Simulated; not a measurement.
# Ba2Si6RhW, r2SCAN with spin-orbit coupling: a self-consistent calculation at fixed positions

Program: an electronic-structure code (development build), plane waves with its own PAW datasets. The cell is a known structure type with other elements put in, at an estimated volume. It was generated, and needn't be a real material.

## Input

Lengths are in Å, energies in eV and positions fractional. Keys for the starting density, mixing and convergence are left out.

```yaml
crystal:
  lattice:
    - [0.0, 4.475276, 4.475276]
    - [4.475276, 0.0, 4.475276]
    - [4.475276, 4.475276, 0.0]
  atoms:
    - { symbol: Ba, position: [0.25, 0.25, 0.25] }
    - { symbol: Ba, position: [0.75, 0.75, 0.75] }
    - { symbol: Si, position: [0.75, 0.25, 0.25] }
    - { symbol: Si, position: [0.25, 0.75, 0.25] }
    - { symbol: Si, position: [0.25, 0.75, 0.75] }
    - { symbol: Si, position: [0.75, 0.25, 0.75] }
    - { symbol: Si, position: [0.25, 0.25, 0.75] }
    - { symbol: Si, position: [0.75, 0.75, 0.25] }
    - { symbol: Rh, position: [0.0, 0.0, 0.0] }
    - { symbol: W, position: [0.5, 0.5, 0.5] }
kpoints:
  mp_grid: { grid: [4, 4, 4], shift: [0.0, 0.0, 0.0] }
magnetization:
  noncollinear: true
  spin_orbit: true
scf:
  occupations: { method: fermi_dirac }
hamiltonian:
  pseudopotentials: { kind: paw_fr }
  xc: r2scan
basis:
  ecutwfc: 500
```

## Result

- Free energy: -32512.7389 eV per cell, -3251.2739 eV per atom (its zero depends on the PAW datasets)
- Energy extrapolated to zero smearing: -32512.5841 eV per cell
- Valence electrons: 75
- k-points at the start of the run: 8
- Spin: spinor wavefunctions, with every site's spin moment under 0.01 μB

Electrons near each atom are the smooth valence density's integral over a sphere (radii in Å: Ba 1.40, Si 1.40, Rh 1.40, W 1.40). The spheres may overlap, only waves up to 11 Å⁻¹ are summed, and the values aren't ionic charges.

| Atom | Electrons |
|---|---|
| Ba 1 | 7.58 |
| Ba 2 | 7.58 |
| Si 3 | 3.77 |
| Si 4 | 3.77 |
| Si 5 | 3.77 |
| Si 6 | 3.77 |
| Si 7 | 3.77 |
| Si 8 | 3.77 |
| Rh 9 | 17.30 |
| W 10 | 13.59 |

Long-wave Fourier components of the smooth valence density, as its integral over the cell times exp(-iG·r), in electrons:

| h k l | d, Å | Re | Im |
|---|---|---|---|
| 0 0 1 | 5.168 | 3.14 | 0.00 |
| 0 1 0 | 5.168 | 3.14 | 0.00 |
| 1 0 0 | 5.168 | 3.14 | 0.00 |
| 1 1 1 | 5.168 | 3.14 | 0.00 |
| 0 1 1 | 4.475 | 16.7 | 0.00 |
| 1 0 1 | 4.475 | 16.7 | 0.00 |
| 1 1 0 | 4.475 | 16.7 | 0.00 |
| 0 1 -1 | 3.164 | 24.2 | 0.00 |
| 1 0 -1 | 3.164 | 24.2 | 0.00 |
| 1 1 2 | 3.164 | 24.2 | 0.00 |
| 1 -1 0 | 3.164 | 24.2 | 0.00 |
| 1 2 1 | 3.164 | 24.2 | 0.00 |
| 2 1 1 | 3.164 | 24.2 | 0.00 |
| 0 1 2 | 2.699 | 3.32 | 0.00 |

This state isn't known to be the ground state.
